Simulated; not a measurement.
# S4IrMo2, r2SCAN: a self-consistent calculation at fixed positions

Program: an electronic-structure code (development build), plane waves with its own PAW datasets. The cell is a crystal's, with a point defect. It was generated, and needn't be a real material.

## Input

Lengths are in Å, energies in eV and positions fractional. Keys for the starting density, mixing and convergence are left out.

```yaml
crystal:
  lattice:
    - [0.001271, 3.350691, -0.033488]
    - [3.825984, -1.726664, 5.133753]
    - [3.090051, 0.053858, -5.215369]
  atoms:
    - { symbol: S, position: [0.056191, 0.001557, 0.017719] }
    - { symbol: S, position: [0.279464, 0.717245, 0.033092] }
    - { symbol: Ir, position: [0.669487, 0.268645, 0.964966] }
    - { symbol: S, position: [0.077734, 0.191847, 0.44921] }
    - { symbol: S, position: [0.942243, 0.794387, 0.573293] }
    - { symbol: Mo, position: [0.241649, 0.498243, 0.314941] }
    - { symbol: Mo, position: [0.848136, 0.511641, 0.700273] }
kpoints:
  mp_grid: { grid: [6, 3, 3], shift: [0.5, 0.5, 0.0] }
magnetization:
  spin_polarized: false
scf:
  occupations: { method: fermi_dirac }
  lower_state_search: "off"
hamiltonian:
  pseudopotentials: { kind: paw }
  xc: r2scan
total_charge: -1
basis:
  ecutwfc: 500
```

## Result

- Free energy: -25492.6258 eV per cell, -3641.8037 eV per atom (its zero depends on the PAW datasets)
- Energy extrapolated to zero smearing: -25492.5447 eV per cell
- Valence electrons: 70
- k-points at the start of the run: 27
- Spin: not polarised

Electrons near each atom are the smooth valence density's integral over a sphere (radii in Å: S 1.32, Ir 1.40, Mo 1.40). The spheres may overlap, only waves up to 11 Å⁻¹ are summed, and the values aren't ionic charges.

| Atom | Electrons |
|---|---|
| S 1 | 5.56 |
| S 2 | 5.66 |
| Ir 3 | 16.11 |
| S 4 | 5.51 |
| S 5 | 5.65 |
| Mo 6 | 12.85 |
| Mo 7 | 13.12 |

Long-wave Fourier components of the smooth valence density, as its integral over the cell times exp(-iG·r), in electrons:

| h k l | d, Å | Re | Im |
|---|---|---|---|
| 0 1 0 | 5.900 | -18.4 | -9.05 |
| 0 0 1 | 5.598 | 6.46 | 2.64 |
| 0 1 -1 | 5.170 | 7.38 | -8.48 |
| 0 1 1 | 3.453 | 5.51 | -8.77 |
| 1 -1 0 | 3.231 | -9.50 | -5.36 |
| 1 0 0 | 3.215 | 7.57 | 3.72 |
| 0 2 -1 | 3.157 | -10.5 | 4.20 |
| 0 1 -2 | 3.016 | 4.56 | -5.59 |
| 1 -1 1 | 2.952 | 6.28 | -11.2 |
| 0 2 0 | 2.950 | 1.64 | 0.03 |
| 1 0 -1 | 2.906 | 7.29 | 3.58 |
| 0 0 2 | 2.799 | 5.45 | 3.02 |
| 1 0 1 | 2.683 | -21.9 | 8.89 |
| 1 -1 -1 | 2.666 | -22.3 | -1.21 |

This state isn't known to be the ground state.
